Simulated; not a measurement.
# Fe4C4O12, PBE +U: a self-consistent calculation at fixed positions

Program: an electronic-structure code (development build), plane waves with its own PAW datasets. The cell matches entry 9014237 of the Crystallography Open Database, at 0.964 times its volume per atom.

## Input

Lengths are in Å, energies in eV and positions fractional. Keys for the starting density, mixing and convergence are left out.

```yaml
crystal:
  lattice:
    - [0.0, 2.61182662, 9.40529467]
    - [4.52382818, 0.0, 0.0]
    - [0.0, -2.6118365, 4.70264734]
  atoms:
    - { symbol: Fe, position: [0.0, 0.0, 0.0] }
    - { symbol: Fe, position: [0.5, 0.5, 0.0] }
    - { symbol: Fe, position: [0.0, 0.5, 0.5] }
    - { symbol: Fe, position: [0.5, 0.0, 0.5] }
    - { symbol: C, position: [0.25, 0.0, 0.25] }
    - { symbol: C, position: [0.75, 0.5, 0.25] }
    - { symbol: C, position: [0.25, 0.5, 0.75] }
    - { symbol: C, position: [0.75, 0.0, 0.75] }
    - { symbol: O, position: [0.25, 0.2779, 0.25] }
    - { symbol: O, position: [0.75, 0.7779, 0.25] }
    - { symbol: O, position: [0.38895, 0.86105, 0.9721] }
    - { symbol: O, position: [0.88895, 0.36105, 0.9721] }
    - { symbol: O, position: [0.11105, 0.86105, 0.5279] }
    - { symbol: O, position: [0.61105, 0.36105, 0.5279] }
    - { symbol: O, position: [0.25, 0.2221, 0.75] }
    - { symbol: O, position: [0.75, 0.7221, 0.75] }
    - { symbol: O, position: [0.11105, 0.63895, 0.0279] }
    - { symbol: O, position: [0.61105, 0.13895, 0.0279] }
    - { symbol: O, position: [0.38895, 0.63895, 0.4721] }
    - { symbol: O, position: [0.88895, 0.13895, 0.4721] }
kpoints:
  mp_grid: { grid: [3, 4, 5], shift: [0.0, 0.0, 0.5] }
magnetization:
  spin_polarized: true
scf:
  occupations: { method: fermi_dirac }
hamiltonian:
  pseudopotentials: { kind: paw }
  xc: pbe
  hubbard:
    projectors: all-electron-ortho-atomic
    sites: [{ species: Fe, l: d, u_eff: 2.02 }]
basis:
  ecutwfc: 420
```

## Result

- Free energy: -25724.3289 eV per cell, -1286.2164 eV per atom (its zero depends on the PAW datasets)
- Energy extrapolated to zero smearing: -25724.3286 eV per cell
- Valence electrons: 152
- k-points at the start of the run: 31 (the crystal's symmetry wasn't imposed)
- Spin: collinear
- Total spin moment of the cell: about 0.0 μB

Electrons near each atom are the smooth valence density's integral over a sphere (radii in Å: Fe 1.40, C 1.06, O 0.95). The spheres may overlap, only waves up to 11 Å⁻¹ are summed, and the values aren't ionic charges. The spin moments are the program's own, from other spheres that don't overlap.

| Atom | Electrons | Spin moment, μB |
|---|---|---|
| Fe 1 | 15.92 | 3.30 |
| Fe 2 | 15.92 | 3.30 |
| Fe 3 | 15.92 | -3.30 |
| Fe 4 | 15.92 | -3.30 |
| C 5 | 6.36 | 0.00 |
| C 6 | 6.36 | 0.00 |
| C 7 | 6.36 | 0.00 |
| C 8 | 6.36 | 0.00 |
| O 9 | 6.09 | 0.00 |
| O 10 | 6.09 | 0.00 |
| O 11 | 6.09 | 0.00 |
| O 12 | 6.09 | 0.00 |
| O 13 | 6.09 | 0.00 |
| O 14 | 6.09 | 0.00 |
| O 15 | 6.09 | 0.00 |
| O 16 | 6.09 | 0.00 |
| O 17 | 6.09 | 0.00 |
| O 18 | 6.09 | 0.00 |
| O 19 | 6.09 | 0.00 |
| O 20 | 6.09 | 0.00 |

Long-wave Fourier components of the smooth valence density, as its integral over the cell times exp(-iG·r), in electrons:

| h k l | d, Å | Re | Im |
|---|---|---|---|
| 1 1 0 | 3.775 | 0.06 | 0.00 |
| 1 -1 0 | 3.775 | -0.06 | 0.00 |
| 1 1 1 | 3.425 | 26.8 | 0.00 |
| 1 -1 1 | 3.425 | 26.8 | 0.00 |
| 2 0 0 | 3.425 | 26.7 | 0.00 |
| 2 0 2 | 2.621 | 59.4 | 0.00 |
| 3 1 1 | 2.621 | 59.4 | 0.00 |
| 3 -1 1 | 2.621 | 59.4 | 0.00 |
| 4 0 2 | 2.351 | -11.2 | 0.00 |
| 3 1 2 | 2.290 | 0.37 | 0.00 |
| 3 -1 2 | 2.290 | -0.37 | 0.00 |
| 0 2 0 | 2.262 | 24.8 | 0.00 |
| 1 1 -1 | 2.262 | 24.7 | 0.00 |
| 1 -1 -1 | 2.262 | 24.7 | 0.00 |

This state isn't known to be the ground state.
